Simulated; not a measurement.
# Ge2Th2O8, a composed functional: a self-consistent calculation at fixed positions

Program: an electronic-structure code (development build), plane waves with its own PAW datasets. The cell matches entry 1001686 of the Crystallography Open Database, at 1.012 times its volume per atom.

## Input

Lengths are in Å, energies in eV and positions fractional. Keys for the starting density, mixing and convergence are left out.

```yaml
crystal:
  lattice:
    - [-3.629636, 3.629636, 3.282738]
    - [3.629636, -3.629636, 3.282738]
    - [3.629636, 3.629636, -3.282738]
  atoms:
    - { symbol: Ge, position: [0.5, 0.5, 0.0] }
    - { symbol: Ge, position: [0.25, 0.75, 0.5] }
    - { symbol: Th, position: [0.0, 0.0, 0.0] }
    - { symbol: Th, position: [0.75, 0.25, 0.5] }
    - { symbol: O, position: [0.5017, 0.3214, 0.1803] }
    - { symbol: O, position: [0.0714, 0.3911, 0.3197] }
    - { symbol: O, position: [0.1411, 0.3214, 0.8197] }
    - { symbol: O, position: [0.0714, 0.7517, 0.6803] }
    - { symbol: O, position: [0.2483, 0.9286, 0.3197] }
    - { symbol: O, position: [0.6786, 0.4983, 0.8197] }
    - { symbol: O, position: [0.6089, 0.9286, 0.6803] }
    - { symbol: O, position: [0.6786, 0.8589, 0.1803] }
kpoints:
  mp_grid: { grid: [4, 4, 4], shift: [0.0, 0.0, 0.0] }
magnetization:
  spin_polarized: false
scf:
  occupations: { method: fermi_dirac, width: 0.0762 }
  lower_state_search: "off"
hamiltonian:
  pseudopotentials: { kind: paw }
  xc: { exchange: { rpbe: 0.57, slater: 0.43 }, correlation: lda }
basis:
  ecutwfc: 420
```

## Result

- Free energy: -39422.7457 eV per cell, -3285.2288 eV per atom (its zero depends on the PAW datasets)
- Energy extrapolated to zero smearing: -39422.7457 eV per cell
- Valence electrons: 100
- k-points at the start of the run: 13
- Spin: not polarised

Electrons near each atom are the smooth valence density's integral over a sphere (radii in Å: Ge 1.40, Th 1.40, O 0.95). The spheres may overlap, only waves up to 11 Å⁻¹ are summed, and the values aren't ionic charges.

| Atom | Electrons |
|---|---|
| Ge 1 | 14.97 |
| Ge 2 | 14.97 |
| Th 3 | 8.53 |
| Th 4 | 8.53 |
| O 5 | 5.80 |
| O 6 | 5.80 |
| O 7 | 5.80 |
| O 8 | 5.80 |
| O 9 | 5.80 |
| O 10 | 5.80 |
| O 11 | 5.80 |
| O 12 | 5.80 |

Long-wave Fourier components of the smooth valence density, as its integral over the cell times exp(-iG·r), in electrons:

| h k l | d, Å | Re | Im |
|---|---|---|---|
| 0 1 0 | 4.869 | -5.28 | 5.28 |
| 0 1 -1 | 4.869 | -5.28 | -5.28 |
| 1 0 0 | 4.869 | -5.28 | -5.28 |
| 1 0 -1 | 4.869 | -5.28 | 5.28 |
| 1 -1 -1 | 3.630 | 38.5 | 0.00 |
| 1 -1 1 | 3.630 | 38.5 | 0.00 |
| 0 1 1 | 2.910 | -13.4 | -13.4 |
| 0 1 -2 | 2.910 | -13.4 | 13.4 |
| 1 0 1 | 2.910 | -13.4 | 13.4 |
| 1 0 -2 | 2.910 | -13.4 | -13.4 |
| 1 -2 0 | 2.910 | -13.4 | 13.4 |
| 1 -2 1 | 2.910 | -13.4 | -13.4 |
| 2 -1 0 | 2.910 | -13.4 | 13.4 |
| 2 -1 -1 | 2.910 | -13.4 | -13.4 |

This state isn't known to be the ground state.
